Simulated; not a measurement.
# LaCo2B2, a composed functional: a self-consistent calculation at fixed positions

Program: an electronic-structure code (development build), plane waves with its own PAW datasets. The cell is strained, with displaced atoms. It was generated, and needn't be a real material.

## Input

Lengths are in Å, energies in eV and positions fractional. Keys for the starting density, mixing and convergence are left out.

```yaml
crystal:
  lattice:
    - [0.021294, 3.637602, 0.073228]
    - [3.551567, 0.021294, -0.052393]
    - [1.860439, 1.72601, -5.090916]
  atoms:
    - { symbol: La, position: [0.010569, 0.955018, 0.022164] }
    - { symbol: Co, position: [0.76002, 0.235689, 0.521267], spin: 3.0 }
    - { symbol: Co, position: [0.245128, 0.749481, 0.51714], spin: 3.0 }
    - { symbol: B, position: [0.272484, 0.390058, 0.223235] }
    - { symbol: B, position: [0.621243, 0.549394, 0.821101] }
kpoints:
  mp_grid: { grid: [3, 3, 2], shift: [0, 0, 0] }
magnetization:
  spin_polarized: true
scf:
  occupations: { method: gaussian, width: 0.2348 }
hamiltonian:
  pseudopotentials: { kind: paw }
  xc: { preset: r2scan0, exx: 0.102 }
basis:
  ecutwfc: 500
```

## Result

The hybrid ran on the mesh above. Its free energy and density were then corrected to a 5×5×4 mesh, by adding the change that an r2SCAN run showed between the two meshes.

- Free energy: -16836.6684 eV per cell, -3367.3337 eV per atom (its zero depends on the PAW datasets)
- Valence electrons: 51
- k-points at the start of the run: 10
- Spin: collinear
- Total spin moment of the cell: about 3.0 μB

Electrons near each atom are the smooth valence density's integral over a sphere (radii in Å: La 1.40, Co 1.39, B 1.15). The spheres may overlap, only waves up to 11 Å⁻¹ are summed, and the values aren't ionic charges. The spin moments are the program's own, from other spheres that don't overlap.

| Atom | Electrons | Spin moment, μB |
|---|---|---|
| La 1 | 8.57 | -0.05 |
| Co 2 | 16.79 | 1.75 |
| Co 3 | 16.65 | 1.89 |
| B 4 | 2.86 | -0.01 |
| B 5 | 2.67 | -0.21 |

Long-wave Fourier components of the smooth valence density, as its integral over the cell times exp(-iG·r), in electrons:

| h k l | d, Å | Re | Im |
|---|---|---|---|
| 0 0 1 | 5.096 | -21.2 | 2.41 |
| 1 0 0 | 3.469 | 4.95 | -0.90 |
| 0 1 1 | 3.384 | 1.64 | 0.68 |
| 1 0 1 | 3.381 | 0.02 | -1.48 |
| 0 1 0 | 3.322 | 2.91 | 0.79 |
| 1 1 1 | 2.556 | -18.3 | 2.99 |
| 0 0 2 | 2.548 | 23.3 | -5.76 |
| 1 0 -1 | 2.534 | 3.36 | 0.86 |
| 1 -1 0 | 2.524 | -18.5 | 0.75 |
| 0 1 2 | 2.492 | 4.01 | -0.09 |
| 1 0 2 | 2.433 | 3.67 | -1.25 |
| 0 1 -1 | 2.419 | 1.39 | 0.91 |
| 1 -1 -1 | 2.307 | 23.0 | 0.66 |
| 1 1 0 | 2.292 | 23.3 | 1.10 |

This state isn't known to be the ground state.
